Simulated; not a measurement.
# Se4La2, a composed functional: a self-consistent calculation at fixed positions

Program: an electronic-structure code (development build), plane waves with its own PAW datasets. The cell is a known structure type with other elements put in, then strained and with its atoms displaced. It was generated, and needn't be a real material.

## Input

Lengths are in Å, energies in eV and positions fractional. Keys for the starting density, mixing and convergence are left out.

```yaml
crystal:
  lattice:
    - [4.080955, 0.030984, -0.049046]
    - [0.030984, 4.076483, 0.007127]
    - [-0.100212, 0.014562, 8.374522]
  atoms:
    - { symbol: Se, position: [0.00589, 0.012, 0.991779] }
    - { symbol: Se, position: [0.480468, 0.499789, 0.993267] }
    - { symbol: Se, position: [0.505768, 0.008045, 0.630266] }
    - { symbol: Se, position: [0.986178, 0.499204, 0.372086] }
    - { symbol: La, position: [0.514361, 0.013261, 0.273127] }
    - { symbol: La, position: [0.007926, 0.494646, 0.728472] }
kpoints:
  mp_grid: { grid: [5, 5, 2], shift: [0.5, 0.5, 0.0] }
magnetization:
  spin_polarized: false
scf:
  occupations: { method: fermi_dirac }
  lower_state_search: "off"
hamiltonian:
  pseudopotentials: { kind: paw }
  xc: { exchange: r2scan, correlation: pbesol }
basis:
  ecutwfc: 500
```

## Result

- Free energy: -34497.5826 eV per cell, -5749.5971 eV per atom (its zero depends on the PAW datasets)
- Energy extrapolated to zero smearing: -34497.5636 eV per cell
- Valence electrons: 86
- k-points at the start of the run: 26
- Spin: not polarised

Electrons near each atom are the smooth valence density's integral over a sphere (radii in Å: Se 1.40, La 1.40). The spheres may overlap, only waves up to 11 Å⁻¹ are summed, and the values aren't ionic charges.

| Atom | Electrons |
|---|---|
| Se 1 | 15.08 |
| Se 2 | 15.08 |
| Se 3 | 15.27 |
| Se 4 | 15.27 |
| La 5 | 8.21 |
| La 6 | 8.24 |

Long-wave Fourier components of the smooth valence density, as its integral over the cell times exp(-iG·r), in electrons:

| h k l | d, Å | Re | Im |
|---|---|---|---|
| 0 0 1 | 8.373 | 6.67 | 1.61 |
| 0 0 2 | 4.186 | 12.5 | 2.56 |
| 1 0 0 | 4.080 | 0.08 | -0.18 |
| 0 1 0 | 4.076 | -0.09 | -2.41 |
| 1 0 -1 | 3.703 | -1.26 | 4.11 |
| 0 1 1 | 3.670 | 0.24 | 7.07 |
| 0 1 -1 | 3.659 | -0.15 | -7.82 |
| 1 0 1 | 3.633 | 1.30 | -10.2 |
| 1 0 -2 | 2.958 | 0.88 | -21.7 |
| 0 1 2 | 2.926 | -0.66 | -19.6 |
| 0 1 -2 | 2.915 | 0.03 | 18.9 |
| 1 1 0 | 2.906 | -7.70 | 0.78 |
| 1 0 2 | 2.887 | -0.22 | 17.6 |
| 1 -1 0 | 2.862 | -7.47 | 1.00 |

This state isn't known to be the ground state.
